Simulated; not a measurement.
# TiBr2, LDA: a self-consistent calculation at fixed positions

Program: an electronic-structure code (development build), plane waves with its own PAW datasets. The cell is a known structure type with other elements put in, at an estimated volume. It was generated, and needn't be a real material.

## Input

Lengths are in Å, energies in eV and positions fractional. Keys for the starting density, mixing and convergence are left out.

```yaml
crystal:
  lattice:
    - [3.758188, 0.0, 0.0]
    - [-1.879094, 3.25469, 0.0]
    - [0.0, 0.0, 6.200324]
  atoms:
    - { symbol: Ti, position: [0.0, 0.0, 0.0] }
    - { symbol: Br, position: [0.33333, 0.66667, 0.25] }
    - { symbol: Br, position: [0.66667, 0.33333, 0.75] }
kpoints:
  mp_grid: { grid: [6, 6, 3], shift: [0.0, 0.0, 0.5] }
magnetization:
  spin_polarized: false
scf:
  occupations: { method: fermi_dirac }
  lower_state_search: "off"
hamiltonian:
  pseudopotentials: { kind: paw }
  xc: lda
basis:
  ecutwfc: 420
```

## Result

- Free energy: -7841.0555 eV per cell, -2613.6852 eV per atom (its zero depends on the PAW datasets)
- Energy extrapolated to zero smearing: -7840.9995 eV per cell
- Valence electrons: 26
- k-points at the start of the run: 17
- Spin: not polarised

Electrons near each atom are the smooth valence density's integral over a sphere (radii in Å: Ti 1.40, Br 1.40). The spheres may overlap, only waves up to 11 Å⁻¹ are summed, and the values aren't ionic charges.

| Atom | Electrons |
|---|---|
| Ti 1 | 10.77 |
| Br 2 | 6.11 |
| Br 3 | 6.11 |

Long-wave Fourier components of the smooth valence density, as its integral over the cell times exp(-iG·r), in electrons:

| h k l | d, Å | Re | Im |
|---|---|---|---|
| 0 0 1 | 6.200 | 10.4 | 0.00 |
| 0 1 0 | 3.255 | 4.49 | 0.00 |
| 1 0 0 | 3.255 | 4.49 | 0.00 |
| 1 -1 0 | 3.255 | 4.49 | 0.00 |
| 0 0 2 | 3.100 | 1.43 | 0.00 |
| 0 1 1 | 2.882 | 11.6 | 0.00 |
| 0 1 -1 | 2.882 | 2.50 | 0.00 |
| 1 0 1 | 2.882 | 2.50 | 0.00 |
| 1 0 -1 | 2.882 | 11.6 | 0.00 |
| 1 -1 1 | 2.882 | 11.6 | 0.00 |
| 1 -1 -1 | 2.882 | 2.50 | 0.00 |
| 0 1 2 | 2.245 | 6.91 | 0.00 |
| 0 1 -2 | 2.245 | 6.84 | 0.00 |
| 1 0 2 | 2.245 | 6.84 | 0.00 |

This state isn't known to be the ground state.
